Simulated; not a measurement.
# Bi2Au2P2S6, PBE: a self-consistent calculation at fixed positions

Program: an electronic-structure code (development build), plane waves with its own PAW datasets. The cell is a known structure type with other elements put in, then strained and with its atoms displaced. It was generated, and needn't be a real material.

## Input

Lengths are in Å, energies in eV and positions fractional. Keys for the starting density, mixing and convergence are left out.

```yaml
crystal:
  lattice:
    - [6.016714, 3.542271, 0.003748]
    - [6.017549, -3.543697, -0.002356]
    - [-1.904493, -3.548885, -7.107843]
  atoms:
    - { symbol: Bi, position: [0.036121, 0.310194, 0.764993] }
    - { symbol: Bi, position: [0.929555, 0.719596, 0.22195] }
    - { symbol: Au, position: [0.236479, 0.766322, 0.993361] }
    - { symbol: Au, position: [0.755359, 0.252654, 0.988751] }
    - { symbol: P, position: [0.392269, 0.032259, 0.349485] }
    - { symbol: P, position: [0.642943, 0.942871, 0.663672] }
    - { symbol: S, position: [0.404595, 0.247576, 0.177888] }
    - { symbol: S, position: [0.572816, 0.770843, 0.813427] }
    - { symbol: S, position: [0.982317, 0.826942, 0.655281] }
    - { symbol: S, position: [0.524637, 0.668182, 0.328537] }
    - { symbol: S, position: [0.007813, 0.199297, 0.319645] }
    - { symbol: S, position: [0.472979, 0.328711, 0.663934] }
kpoints:
  mp_grid: { grid: [4, 3, 3], shift: [0.0, 0.0, 0.5] }
magnetization:
  spin_polarized: false
scf:
  occupations: { method: fermi_dirac }
  lower_state_search: "off"
hamiltonian:
  pseudopotentials: { kind: paw }
  xc: pbe
basis:
  ecutwfc: 420
```

## Result

- Free energy: -58013.7925 eV per cell, -4834.4827 eV per atom (its zero depends on the PAW datasets)
- Energy extrapolated to zero smearing: -58013.6527 eV per cell
- Valence electrons: 114
- k-points at the start of the run: 19
- Spin: not polarised

Electrons near each atom are the smooth valence density's integral over a sphere (radii in Å: Bi 1.40, Au 1.40, P 1.39, S 1.32). The spheres may overlap, only waves up to 11 Å⁻¹ are summed, and the values aren't ionic charges.

| Atom | Electrons |
|---|---|
| Bi 1 | 12.52 |
| Bi 2 | 12.51 |
| Au 3 | 17.74 |
| Au 4 | 17.78 |
| P 5 | 4.85 |
| P 6 | 4.97 |
| S 7 | 5.24 |
| S 8 | 5.29 |
| S 9 | 5.30 |
| S 10 | 5.20 |
| S 11 | 5.24 |
| S 12 | 5.19 |

Long-wave Fourier components of the smooth valence density, as its integral over the cell times exp(-iG·r), in electrons:

| h k l | d, Å | Re | Im |
|---|---|---|---|
| 0 0 1 | 7.105 | 27.6 | 1.86 |
| 1 0 -1 | 5.861 | 5.13 | -0.71 |
| 0 1 0 | 5.857 | 1.47 | 0.67 |
| 1 1 0 | 5.812 | 13.2 | -1.27 |
| 0 1 1 | 5.318 | 10.1 | -0.74 |
| 1 0 0 | 5.311 | 11.3 | 2.62 |
| 1 1 -1 | 5.208 | 20.2 | -2.97 |
| 1 1 1 | 4.017 | 32.8 | 1.05 |
| 1 0 -2 | 4.003 | -11.8 | -0.23 |
| 0 1 -1 | 3.998 | -12.8 | 1.11 |
| 0 0 2 | 3.552 | -3.81 | 0.75 |
| 1 -1 -1 | 3.543 | -10.6 | 2.04 |
| 0 1 2 | 3.510 | 6.34 | 0.12 |
| 1 0 1 | 3.504 | 3.66 | 0.61 |

This state isn't known to be the ground state.
